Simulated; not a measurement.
# SmBi2O4I, r2SCAN +U: a self-consistent calculation at fixed positions

Program: an electronic-structure code (development build), plane waves with its own PAW datasets. The cell is a known structure type with other elements put in, at an estimated volume. It was generated, and needn't be a real material.

## Input

Lengths are in Å, energies in eV and positions fractional. Keys for the starting density, mixing and convergence are left out.

```yaml
crystal:
  lattice:
    - [3.972051, 0.0, 0.0]
    - [0.0, 3.972051, 0.0]
    - [0.0, 0.0, 9.691088]
  atoms:
    - { symbol: Sm, position: [0.0, 0.0, 0.0] }
    - { symbol: Bi, position: [0.5, 0.5, 0.7396] }
    - { symbol: Bi, position: [0.5, 0.5, 0.2604] }
    - { symbol: O, position: [0.5, 0.0, 0.856] }
    - { symbol: O, position: [0.0, 0.5, 0.856] }
    - { symbol: O, position: [0.5, 0.0, 0.144] }
    - { symbol: O, position: [0.0, 0.5, 0.144] }
    - { symbol: I, position: [0.0, 0.0, 0.5] }
kpoints:
  mp_grid: { grid: [5, 5, 2], shift: [0.5, 0.5, 0.0] }
magnetization:
  spin_polarized: true
scf:
  occupations: { method: methfessel_paxton, width: 0.0492 }
hamiltonian:
  pseudopotentials: { kind: paw }
  xc: r2scan
  hubbard:
    projectors: all-electron-ortho-atomic
    sites:
      - { species: Sm, l: f, u_eff: 7.47 }
      - { species: O, l: p, u_eff: 0.0 }
    v: [{ species: [Sm, O], l: [f, p], v: 1.3, r_cut: 2.913 }]
basis:
  ecutwfc: 500
```

## Result

- Free energy: -42887.5625 eV per cell, -5360.9453 eV per atom (its zero depends on the PAW datasets)
- Energy extrapolated to zero smearing: -42887.5625 eV per cell
- Valence electrons: 87
- k-points at the start of the run: 26 (the crystal's symmetry wasn't imposed)
- Spin: collinear
- Total spin moment of the cell: about 5.0 μB

Electrons near each atom are the smooth valence density's integral over a sphere (radii in Å: Sm 1.40, Bi 1.40, O 0.95, I 1.40). The spheres may overlap, only waves up to 11 Å⁻¹ are summed, and the values aren't ionic charges. The spin moments are the program's own, from other spheres that don't overlap.

| Atom | Electrons | Spin moment, μB |
|---|---|---|
| Sm 1 | 13.58 | 4.93 |
| Bi 2 | 12.62 | 0.00 |
| Bi 3 | 12.62 | 0.00 |
| O 4 | 5.70 | -0.02 |
| O 5 | 5.70 | -0.02 |
| O 6 | 5.70 | -0.02 |
| O 7 | 5.70 | -0.02 |
| I 8 | 15.14 | 0.00 |

Long-wave Fourier components of the smooth valence density, as its integral over the cell times exp(-iG·r), in electrons:

| h k l | d, Å | Re | Im |
|---|---|---|---|
| 0 0 1 | 9.691 | 11.5 | 0.00 |
| 0 0 2 | 4.846 | -1.62 | 0.00 |
| 0 1 0 | 3.972 | 3.44 | 0.00 |
| 1 0 0 | 3.972 | 3.43 | 0.00 |
| 0 1 1 | 3.675 | -0.25 | 0.00 |
| 0 1 -1 | 3.675 | -0.25 | 0.00 |
| 1 0 1 | 3.675 | -0.26 | 0.00 |
| 1 0 -1 | 3.675 | -0.25 | 0.00 |
| 0 0 3 | 3.230 | -15.5 | 0.00 |
| 0 1 2 | 3.072 | 35.0 | 0.00 |
| 0 1 -2 | 3.072 | 35.0 | 0.00 |
| 1 0 2 | 3.072 | 35.0 | 0.00 |
| 1 0 -2 | 3.072 | 35.0 | 0.00 |
| 1 1 0 | 2.809 | 14.7 | 0.00 |

This state isn't known to be the ground state. An open f shell has many self-consistent states, and a run often ends in a higher one.
